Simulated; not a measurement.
# Cr2Se2Br2, PBE: a self-consistent calculation at fixed positions

Program: an electronic-structure code (development build), plane waves with its own PAW datasets. The cell is a known structure type with other elements put in, then strained and with its atoms displaced. It was generated, and needn't be a real material.

## Input

Lengths are in Å, energies in eV and positions fractional. Keys for the starting density, mixing and convergence are left out.

```yaml
crystal:
  lattice:
    - [4.162941, 0.002196, 0.022782]
    - [0.001837, 3.554724, 0.016048]
    - [0.049304, 0.041511, 9.193959]
  atoms:
    - { symbol: Cr, position: [0.247035, 0.251969, 0.10421], spin: 3, spin_axis: [-0.10007, -0.58337, 0.80602] }
    - { symbol: Cr, position: [0.759479, 0.74843, 0.890835], spin: 3, spin_axis: [-0.30008, 0.72108, -0.6245] }
    - { symbol: Se, position: [0.249002, 0.769012, 0.963826] }
    - { symbol: Se, position: [0.73897, 0.242976, 0.033543] }
    - { symbol: Br, position: [0.261963, 0.774133, 0.31896] }
    - { symbol: Br, position: [0.706784, 0.253496, 0.68849] }
kpoints:
  mp_grid: { grid: [4, 5, 2], shift: [0.0, 0.0, 0.0] }
magnetization:
  noncollinear: true
  spin_orbit: false
scf:
  occupations: { method: gaussian, width: 0.1624 }
hamiltonian:
  pseudopotentials: { kind: paw }
  xc: pbe
basis:
  ecutwfc: 420
```

## Result

- Free energy: -23258.8716 eV per cell, -3876.4786 eV per atom (its zero depends on the PAW datasets)
- Energy extrapolated to zero smearing: -23258.8566 eV per cell
- Valence electrons: 74
- k-points at the start of the run: 22
- Spin: spinor wavefunctions
- Total spin moment of the cell: about (-4.8, 1.7, 2.2) μB

Electrons near each atom are the smooth valence density's integral over a sphere (radii in Å: Cr 1.40, Se 1.40, Br 1.40). The spheres may overlap, only waves up to 11 Å⁻¹ are summed, and the values aren't ionic charges. The spin moments are the program's own, under a smooth weight round each atom that overlaps its neighbours', so an atom can show some of a neighbour's spin and they needn't add up to the total.

| Atom | Electrons | Spin moment (x, y, z), μB |
|---|---|---|
| Cr 1 | 14.34 | -2.04, 0.71, 0.91 |
| Cr 2 | 14.33 | -2.05, 0.71, 0.92 |
| Se 3 | 15.99 | -0.18, 0.06, 0.08 |
| Se 4 | 15.98 | -0.18, 0.06, 0.08 |
| Br 5 | 6.05 | -0.04, 0.01, 0.02 |
| Br 6 | 6.09 | -0.05, 0.02, 0.02 |

Long-wave Fourier components of the smooth valence density, as its integral over the cell times exp(-iG·r), in electrons:

| h k l | d, Å | Re | Im |
|---|---|---|---|
| 0 0 1 | 9.193 | 45.4 | 0.67 |
| 0 0 2 | 4.597 | 22.9 | 0.90 |
| 1 0 0 | 4.163 | -1.44 | -0.19 |
| 1 0 1 | 3.808 | -14.7 | -0.23 |
| 1 0 -1 | 3.777 | 15.4 | 0.25 |
| 0 1 0 | 3.555 | 2.22 | -0.12 |
| 0 1 1 | 3.325 | -9.71 | -0.76 |
| 0 1 -1 | 3.305 | 12.7 | -0.11 |
| 1 0 2 | 3.102 | -4.76 | 0.53 |
| 1 0 -2 | 3.069 | 5.34 | -1.68 |
| 0 0 3 | 3.064 | 15.2 | -0.33 |
| 0 1 2 | 2.824 | -28.8 | 0.13 |
| 0 1 -2 | 2.800 | 31.2 | -1.26 |
| 1 1 0 | 2.704 | 7.13 | 0.43 |

This state isn't known to be the ground state.
